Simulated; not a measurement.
# Sb8Al4Zn4, a composed functional: a self-consistent calculation at fixed positions

Program: an electronic-structure code (development build), plane waves with its own PAW datasets. The cell is a known structure type with other elements put in, at an estimated volume. It was generated, and needn't be a real material.

## Input

Lengths are in Å, energies in eV and positions fractional. Keys for the starting density, mixing and convergence are left out.

```yaml
crystal:
  lattice:
    - [21.528319, 0.0, 0.0]
    - [0.0, 4.081508, 0.0]
    - [0.0, 0.0, 4.165566]
  atoms:
    - { symbol: Sb, position: [0.3229, 0.25, 0.725] }
    - { symbol: Sb, position: [0.1771, 0.75, 0.225] }
    - { symbol: Sb, position: [0.8229, 0.25, 0.775] }
    - { symbol: Sb, position: [0.6771, 0.75, 0.275] }
    - { symbol: Sb, position: [0.001, 0.25, 0.219] }
    - { symbol: Sb, position: [0.499, 0.75, 0.719] }
    - { symbol: Sb, position: [0.501, 0.25, 0.281] }
    - { symbol: Sb, position: [0.999, 0.75, 0.781] }
    - { symbol: Al, position: [0.1156, 0.25, 0.7251] }
    - { symbol: Al, position: [0.3844, 0.75, 0.2251] }
    - { symbol: Al, position: [0.6156, 0.25, 0.7749] }
    - { symbol: Al, position: [0.8844, 0.75, 0.2749] }
    - { symbol: Zn, position: [0.2501, 0.25, 0.2247] }
    - { symbol: Zn, position: [0.2499, 0.75, 0.7247] }
    - { symbol: Zn, position: [0.7501, 0.25, 0.2753] }
    - { symbol: Zn, position: [0.7499, 0.75, 0.7753] }
kpoints:
  mp_grid: { grid: [1, 5, 4], shift: [0.5, 0.5, 0.0] }
magnetization:
  spin_polarized: false
scf:
  occupations: { method: fermi_dirac, width: 0.0436 }
  lower_state_search: "off"
hamiltonian:
  pseudopotentials: { kind: paw }
  xc: { exchange: { rpbe: 0.15, pbe: 0.85 }, correlation: pbesol }
basis:
  ecutwfc: 420
```

## Result

- Free energy: -67420.4497 eV per cell, -4213.7781 eV per atom (its zero depends on the PAW datasets)
- Energy extrapolated to zero smearing: -67420.4376 eV per cell
- Valence electrons: 180
- k-points at the start of the run: 9
- Spin: not polarised

Electrons near each atom are the smooth valence density's integral over a sphere (radii in Å: Sb 1.40, Al 1.40, Zn 1.40). The spheres may overlap, only waves up to 11 Å⁻¹ are summed, and the values aren't ionic charges.

| Atom | Electrons |
|---|---|
| Sb 1 | 13.33 |
| Sb 2 | 13.33 |
| Sb 3 | 13.33 |
| Sb 4 | 13.33 |
| Sb 5 | 13.20 |
| Sb 6 | 13.20 |
| Sb 7 | 13.20 |
| Sb 8 | 13.20 |
| Al 9 | 1.71 |
| Al 10 | 1.71 |
| Al 11 | 1.71 |
| Al 12 | 1.71 |
| Zn 13 | 11.49 |
| Zn 14 | 11.49 |
| Zn 15 | 11.49 |
| Zn 16 | 11.49 |

Long-wave Fourier components of the smooth valence density, as its integral over the cell times exp(-iG·r), in electrons:

| h k l | d, Å | Re | Im |
|---|---|---|---|
| 2 0 0 | 10.764 | -22.8 | 0.00 |
| 4 0 0 | 5.382 | 71.8 | 0.00 |
| 1 0 1 | 4.090 | 11.0 | 0.00 |
| 1 0 -1 | 4.090 | 11.0 | 0.00 |
| 2 0 1 | 3.885 | -29.9 | 0.00 |
| 2 0 -1 | 3.885 | 29.9 | 0.00 |
| 2 1 0 | 3.816 | 29.2 | 0.00 |
| 2 -1 0 | 3.816 | -29.2 | 0.00 |
| 3 0 1 | 3.603 | 1.89 | 0.00 |
| 3 0 -1 | 3.603 | 1.89 | 0.00 |
| 6 0 0 | 3.588 | 39.9 | 0.00 |
| 4 0 1 | 3.294 | 36.1 | 0.00 |
| 4 0 -1 | 3.294 | -36.1 | 0.00 |
| 4 1 0 | 3.252 | -38.2 | 0.00 |

This state isn't known to be the ground state.
